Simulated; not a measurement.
# Au2Ca4O6Cl2, a composed functional: a self-consistent calculation at fixed positions

Program: an electronic-structure code (development build), plane waves with its own PAW datasets. The cell is a known structure type with other elements put in, at an estimated volume. It was generated, and needn't be a real material.

## Input

Lengths are in Å, energies in eV and positions fractional. Keys for the starting density, mixing and convergence are left out.

```yaml
crystal:
  lattice:
    - [3.930027, 0.0, 0.0]
    - [0.0, 3.930027, 0.0]
    - [0.0, 0.0, 13.940975]
  atoms:
    - { symbol: Au, position: [0.25, 0.25, 0.2907] }
    - { symbol: Au, position: [0.75, 0.75, 0.7093] }
    - { symbol: Ca, position: [0.25, 0.25, 0.841] }
    - { symbol: Ca, position: [0.75, 0.75, 0.159] }
    - { symbol: O, position: [0.75, 0.25, 0.2637] }
    - { symbol: O, position: [0.25, 0.75, 0.2637] }
    - { symbol: O, position: [0.25, 0.75, 0.7363] }
    - { symbol: O, position: [0.75, 0.25, 0.7363] }
    - { symbol: Cl, position: [0.25, 0.25, 0.0736] }
    - { symbol: Cl, position: [0.75, 0.75, 0.9264] }
    - { symbol: O, position: [0.25, 0.25, 0.4265] }
    - { symbol: O, position: [0.75, 0.75, 0.5735] }
    - { symbol: Ca, position: [0.25, 0.25, 0.5945] }
    - { symbol: Ca, position: [0.75, 0.75, 0.4055] }
kpoints:
  mp_grid: { grid: [5, 5, 2], shift: [0.0, 0.0, 0.5] }
magnetization:
  spin_polarized: false
scf:
  occupations: { method: methfessel_paxton, width: 0.1266 }
  lower_state_search: "off"
hamiltonian:
  pseudopotentials: { kind: paw }
  xc: { exchange: b88, correlation: lda }
basis:
  ecutwfc: 420
```

## Result

- Free energy: -39605.1543 eV per cell, -2828.9396 eV per atom (its zero depends on the PAW datasets)
- Energy extrapolated to zero smearing: -39605.1543 eV per cell
- Valence electrons: 128
- k-points at the start of the run: 6
- Spin: not polarised

Electrons near each atom are the smooth valence density's integral over a sphere (radii in Å: Au 1.40, Ca 1.40, O 0.95, Cl 1.28). The spheres may overlap, only waves up to 11 Å⁻¹ are summed, and the values aren't ionic charges.

| Atom | Electrons |
|---|---|
| Au 1 | 18.66 |
| Au 2 | 18.66 |
| Ca 3 | 8.43 |
| Ca 4 | 8.43 |
| O 5 | 5.78 |
| O 6 | 5.78 |
| O 7 | 5.78 |
| O 8 | 5.78 |
| Cl 9 | 6.29 |
| Cl 10 | 6.29 |
| O 11 | 5.73 |
| O 12 | 5.73 |
| Ca 13 | 8.38 |
| Ca 14 | 8.38 |

Long-wave Fourier components of the smooth valence density, as its integral over the cell times exp(-iG·r), in electrons:

| h k l | d, Å | Re | Im |
|---|---|---|---|
| 0 0 1 | 13.941 | -15.4 | 0.00 |
| 0 0 2 | 6.971 | -38.7 | 0.00 |
| 0 0 3 | 4.647 | 14.8 | 0.00 |
| 0 1 1 | 3.783 | -16.6 | 0.00 |
| 0 1 -1 | 3.783 | 16.6 | 0.00 |
| 1 0 1 | 3.783 | -16.6 | 0.00 |
| 1 0 -1 | 3.783 | 16.6 | 0.00 |
| 0 0 4 | 3.485 | 9.92 | 0.00 |
| 0 1 2 | 3.423 | 13.4 | 0.00 |
| 0 1 -2 | 3.423 | -13.4 | 0.00 |
| 1 0 2 | 3.423 | 13.4 | 0.00 |
| 1 0 -2 | 3.423 | -13.4 | 0.00 |
| 0 1 3 | 3.001 | 13.2 | 0.00 |
| 0 1 -3 | 3.001 | -13.2 | 0.00 |

This state isn't known to be the ground state.
